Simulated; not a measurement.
# Rb2Ti4, PBEsol: a self-consistent calculation at fixed positions

Program: an electronic-structure code (development build), plane waves with its own PAW datasets. The cell is a known structure type with other elements put in, at an estimated volume. It was generated, and needn't be a real material.

## Input

Lengths are in Å, energies in eV and positions fractional. Keys for the starting density, mixing and convergence are left out.

```yaml
crystal:
  lattice:
    - [0.0, 4.16618908, 4.16618908]
    - [4.16618908, 0.0, 4.16618908]
    - [4.16618908, 4.16618908, 0.0]
  atoms:
    - { symbol: Rb, position: [0.0, 0.0, 0.0] }
    - { symbol: Rb, position: [0.25, 0.25, 0.25] }
    - { symbol: Ti, position: [0.625, 0.625, 0.625] }
    - { symbol: Ti, position: [0.125, 0.625, 0.625] }
    - { symbol: Ti, position: [0.625, 0.625, 0.125] }
    - { symbol: Ti, position: [0.625, 0.125, 0.625] }
kpoints:
  mp_grid: { grid: [4, 4, 4], shift: [0.0, 0.0, 0.0] }
magnetization:
  spin_polarized: false
scf:
  occupations: { method: fermi_dirac, width: 0.0186 }
  lower_state_search: "off"
hamiltonian:
  pseudopotentials: { kind: paw }
  xc: pbesol
basis:
  ecutwfc: 420
```

## Result

- Free energy: -16321.2855 eV per cell, -2720.2142 eV per atom (its zero depends on the PAW datasets)
- Energy extrapolated to zero smearing: -16321.2744 eV per cell
- Valence electrons: 66
- k-points at the start of the run: 8
- Spin: not polarised

Electrons near each atom are the smooth valence density's integral over a sphere (radii in Å: Rb 1.40, Ti 1.40). The spheres may overlap, only waves up to 11 Å⁻¹ are summed, and the values aren't ionic charges.

| Atom | Electrons |
|---|---|
| Rb 1 | 7.58 |
| Rb 2 | 7.58 |
| Ti 3 | 10.78 |
| Ti 4 | 10.78 |
| Ti 5 | 10.78 |
| Ti 6 | 10.78 |

Long-wave Fourier components of the smooth valence density, as its integral over the cell times exp(-iG·r), in electrons:

| h k l | d, Å | Re | Im |
|---|---|---|---|
| 0 0 1 | 4.811 | -7.30 | 7.30 |
| 0 1 0 | 4.811 | -7.30 | 7.30 |
| 1 0 0 | 4.811 | -7.30 | 7.30 |
| 1 1 1 | 4.811 | -7.30 | -7.30 |
| 0 1 -1 | 2.946 | 8.28 | 0.00 |
| 1 0 -1 | 2.946 | 8.28 | 0.00 |
| 1 1 2 | 2.946 | 8.28 | 0.00 |
| 1 2 1 | 2.946 | 8.28 | 0.00 |
| 1 -1 0 | 2.946 | 8.28 | 0.00 |
| 2 1 1 | 2.946 | 8.28 | 0.00 |
| 0 1 2 | 2.512 | 11.9 | 11.9 |
| 0 2 1 | 2.512 | 11.9 | 11.9 |
| 1 0 2 | 2.512 | 11.9 | 11.9 |
| 1 1 -1 | 2.512 | 11.9 | -11.9 |

This state isn't known to be the ground state.
